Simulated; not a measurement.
# BiAgCs2Br6, Hartree-Fock: a self-consistent calculation at fixed positions

Program: an electronic-structure code (development build), plane waves with its own PAW datasets. The cell matches entry 4131244 of the Crystallography Open Database, at 1.031 times its volume per atom.

## Input

Lengths are in Å, energies in eV and positions fractional. Keys for the starting density, mixing and convergence are left out.

```yaml
crystal:
  lattice:
    - [0.0, 5.672916, 5.672916]
    - [5.672916, 0.0, 5.672916]
    - [5.672916, 5.672916, 0.0]
  atoms:
    - { symbol: Bi, position: [0.0, 0.0, 0.0] }
    - { symbol: Ag, position: [0.5, 0.5, 0.5] }
    - { symbol: Cs, position: [0.25, 0.25, 0.25] }
    - { symbol: Cs, position: [0.75, 0.75, 0.75] }
    - { symbol: Br, position: [0.25055, 0.74945, 0.25055] }
    - { symbol: Br, position: [0.25055, 0.74945, 0.74945] }
    - { symbol: Br, position: [0.74945, 0.25055, 0.74945] }
    - { symbol: Br, position: [0.74945, 0.25055, 0.25055] }
    - { symbol: Br, position: [0.25055, 0.25055, 0.74945] }
    - { symbol: Br, position: [0.74945, 0.74945, 0.25055] }
kpoints:
  mp_grid: { grid: [2, 2, 2], shift: [0, 0, 0] }
magnetization:
  spin_polarized: false
scf:
  occupations: { method: fermi_dirac, width: 0.0232 }
hamiltonian:
  pseudopotentials: { kind: paw }
  xc: hf
basis:
  ecutwfc: 420
```

## Result

The hybrid ran on the mesh above. Its free energy and density were then corrected to a 3×3×3 mesh, by adding the change that a PBE run showed between the two meshes.

- Free energy: -47481.9396 eV per cell, -4748.1940 eV per atom (its zero depends on the PAW datasets)
- Valence electrons: 94
- k-points at the start of the run: 3
- Spin: not polarised

Electrons near each atom are the smooth valence density's integral over a sphere (radii in Å: Bi 1.40, Ag 1.40, Cs 1.40, Br 1.40). The spheres may overlap, only waves up to 11 Å⁻¹ are summed, and the values aren't ionic charges.

| Atom | Electrons |
|---|---|
| Bi 1 | 12.39 |
| Ag 2 | 17.90 |
| Cs 3 | 6.64 |
| Cs 4 | 6.64 |
| Br 5 | 6.16 |
| Br 6 | 6.16 |
| Br 7 | 6.16 |
| Br 8 | 6.16 |
| Br 9 | 6.16 |
| Br 10 | 6.16 |

Long-wave Fourier components of the smooth valence density, as its integral over the cell times exp(-iG·r), in electrons:

| h k l | d, Å | Re | Im |
|---|---|---|---|
| 0 1 0 | 6.551 | -4.84 | 0.00 |
| 1 0 0 | 6.551 | -4.84 | 0.00 |
| 0 0 1 | 6.551 | -4.84 | 0.00 |
| 1 1 1 | 6.551 | -4.84 | 0.00 |
| 0 1 1 | 5.673 | 27.1 | 0.00 |
| 1 0 1 | 5.673 | 27.1 | 0.00 |
| 1 1 0 | 5.673 | 27.1 | 0.00 |
| 1 -1 0 | 4.011 | 25.2 | 0.00 |
| 0 1 -1 | 4.011 | 25.2 | 0.00 |
| 1 0 -1 | 4.011 | 25.2 | 0.00 |
| 1 2 1 | 4.011 | 25.2 | 0.00 |
| 2 1 1 | 4.011 | 25.2 | 0.00 |
| 1 1 2 | 4.011 | 25.2 | 0.00 |
| 1 -1 1 | 3.421 | -5.03 | 0.00 |

This state isn't known to be the ground state.
